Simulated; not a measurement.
# Ti3Sn, PBE: a self-consistent calculation at fixed positions

Program: an electronic-structure code (development build), plane waves with its own PAW datasets. The cell is a known structure type with other elements put in, then strained and with its atoms displaced. It was generated, and needn't be a real material.

## Input

Lengths are in Å, energies in eV and positions fractional. Keys for the starting density, mixing and convergence are left out.

```yaml
crystal:
  lattice:
    - [4.132385, -0.009416, 0.296836]
    - [-0.009416, 4.431086, -0.043641]
    - [0.296836, -0.043641, 4.375576]
  atoms:
    - { symbol: Ti, position: [0.00355, 0.520286, 0.499726] }
    - { symbol: Ti, position: [0.496406, 0.004186, 0.495506] }
    - { symbol: Ti, position: [0.503414, 0.509431, 0.988137] }
    - { symbol: Sn, position: [0.000693, 0.010466, 0.01114] }
kpoints:
  mp_grid: { grid: [5, 4, 4], shift: [0.5, 0.5, 0.5] }
magnetization:
  spin_polarized: false
scf:
  occupations: { method: fermi_dirac }
  lower_state_search: "off"
hamiltonian:
  pseudopotentials: { kind: paw }
  xc: pbe
basis:
  ecutwfc: 420
```

## Result

- Free energy: -13523.8028 eV per cell, -3380.9507 eV per atom (its zero depends on the PAW datasets)
- Energy extrapolated to zero smearing: -13523.6888 eV per cell
- Valence electrons: 50
- k-points at the start of the run: 40
- Spin: not polarised

Electrons near each atom are the smooth valence density's integral over a sphere (radii in Å: Ti 1.40, Sn 1.40). The spheres may overlap, only waves up to 11 Å⁻¹ are summed, and the values aren't ionic charges.

| Atom | Electrons |
|---|---|
| Ti 1 | 10.77 |
| Ti 2 | 10.77 |
| Ti 3 | 10.76 |
| Sn 4 | 12.43 |

Long-wave Fourier components of the smooth valence density, as its integral over the cell times exp(-iG·r), in electrons:

| h k l | d, Å | Re | Im |
|---|---|---|---|
| 0 1 0 | 4.430 | 1.35 | 0.81 |
| 0 0 1 | 4.343 | 1.20 | -0.33 |
| 1 0 0 | 4.103 | 1.19 | -0.26 |
| 1 0 1 | 3.213 | 1.05 | -0.50 |
| 0 1 -1 | 3.132 | 1.05 | 0.47 |
| 0 1 1 | 3.072 | 0.87 | -2.21 |
| 1 -1 0 | 3.014 | 1.02 | -0.33 |
| 1 1 0 | 3.007 | 1.02 | -0.05 |
| 1 0 -1 | 2.795 | 0.90 | 1.27 |
| 1 -1 1 | 2.622 | 26.5 | 1.86 |
| 1 1 1 | 2.581 | 26.1 | -1.81 |
| 1 1 -1 | 2.375 | 23.7 | -1.97 |
| 1 -1 -1 | 2.352 | 23.5 | 1.33 |
| 0 2 0 | 2.215 | 21.9 | -3.09 |

This state isn't known to be the ground state.
